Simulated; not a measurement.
# O6WSr4NiGa4H4, PBE: a self-consistent calculation at fixed positions

Program: an electronic-structure code (development build), plane waves with its own PAW datasets. The cell is a stack of two films. It was generated, and needn't be a real material.

## Input

Lengths are in Å, energies in eV and positions fractional. Keys for the starting density, mixing and convergence are left out.

```yaml
crystal:
  lattice:
    - [5.188633, -0.06716, -0.031651]
    - [1.377012, 4.789267, -0.081239]
    - [-0.076794, -0.184134, 12.624915]
  atoms:
    - { symbol: O, position: [0.483127, 0.028835, 0.290673] }
    - { symbol: O, position: [0.129159, 0.258008, 0.066063] }
    - { symbol: O, position: [0.094403, 0.755289, 0.049004] }
    - { symbol: O, position: [0.434718, 0.541366, 0.264426] }
    - { symbol: O, position: [0.95552, 0.064427, 0.273682] }
    - { symbol: O, position: [0.635251, 0.719159, 0.060949] }
    - { symbol: W, position: [0.621675, 0.226681, 0.380554] }
    - { symbol: Sr, position: [0.959962, 0.568264, 0.275159] }
    - { symbol: Sr, position: [0.620631, 0.232758, 0.06187] }
    - { symbol: Ni, position: [0.291596, 0.901658, 0.169719] }
    - { symbol: Ga, position: [0.524368, 0.802771, 0.584075] }
    - { symbol: Ga, position: [0.027297, 0.802303, 0.860698] }
    - { symbol: Ga, position: [0.035218, 0.864602, 0.668853] }
    - { symbol: Ga, position: [0.523472, 0.86808, 0.945528] }
    - { symbol: H, position: [0.525084, 0.438067, 0.58157] }
    - { symbol: H, position: [0.035944, 0.439401, 0.855257] }
    - { symbol: H, position: [0.042948, 0.244212, 0.674265] }
    - { symbol: H, position: [0.527148, 0.22972, 0.949422] }
    - { symbol: Sr, position: [0.031645, 0.324973, 0.49175] }
    - { symbol: Sr, position: [0.527882, 0.341125, 0.762648] }
kpoints:
  mp_grid: { grid: [4, 4, 2], shift: [0.0, 0.5, 0.5] }
magnetization:
  spin_polarized: false
scf:
  occupations: { method: fermi_dirac }
  lower_state_search: "off"
hamiltonian:
  pseudopotentials: { kind: paw }
  xc: pbe
basis:
  ecutwfc: 420
```

## Result

- Free energy: -48991.7172 eV per cell, -2449.5859 eV per atom (its zero depends on the PAW datasets)
- Energy extrapolated to zero smearing: -48991.5377 eV per cell
- Valence electrons: 164
- k-points at the start of the run: 16
- Spin: not polarised

Electrons near each atom are the smooth valence density's integral over a sphere (radii in Å: O 0.95, W 1.40, Sr 1.40, Ni 1.38, Ga 1.40, H 0.66). The spheres may overlap, only waves up to 11 Å⁻¹ are summed, and the values aren't ionic charges.

| Atom | Electrons |
|---|---|
| O 1 | 5.75 |
| O 2 | 5.40 |
| O 3 | 5.37 |
| O 4 | 5.55 |
| O 5 | 5.57 |
| O 6 | 5.72 |
| W 7 | 12.78 |
| Sr 8 | 8.14 |
| Sr 9 | 8.52 |
| Ni 10 | 17.54 |
| Ga 11 | 11.89 |
| Ga 12 | 11.95 |
| Ga 13 | 12.00 |
| Ga 14 | 12.86 |
| H 15 | 0.62 |
| H 16 | 0.61 |
| H 17 | 0.62 |
| H 18 | 0.85 |
| Sr 19 | 8.21 |
| Sr 20 | 8.03 |

Long-wave Fourier components of the smooth valence density, as its integral over the cell times exp(-iG·r), in electrons:

| h k l | d, Å | Re | Im |
|---|---|---|---|
| 0 0 1 | 12.620 | 14.2 | -18.6 |
| 0 0 2 | 6.310 | -6.12 | -10.8 |
| 1 0 0 | 5.005 | -10.8 | -6.79 |
| 0 1 0 | 4.805 | 26.1 | 21.0 |
| 1 0 -1 | 4.659 | 2.88 | -19.2 |
| 1 0 1 | 4.647 | -9.03 | 0.00 |
| 0 1 -1 | 4.536 | 24.6 | 18.7 |
| 0 1 1 | 4.447 | -5.44 | 14.8 |
| 0 0 3 | 4.207 | 10.2 | 11.6 |
| 1 1 0 | 4.039 | 10.1 | -3.93 |
| 1 0 -2 | 3.928 | 7.96 | 9.66 |
| 1 0 2 | 3.914 | -26.9 | 11.1 |
| 0 1 -2 | 3.879 | -18.8 | 7.15 |
| 1 1 -1 | 3.878 | 13.1 | -2.85 |

This state isn't known to be the ground state.
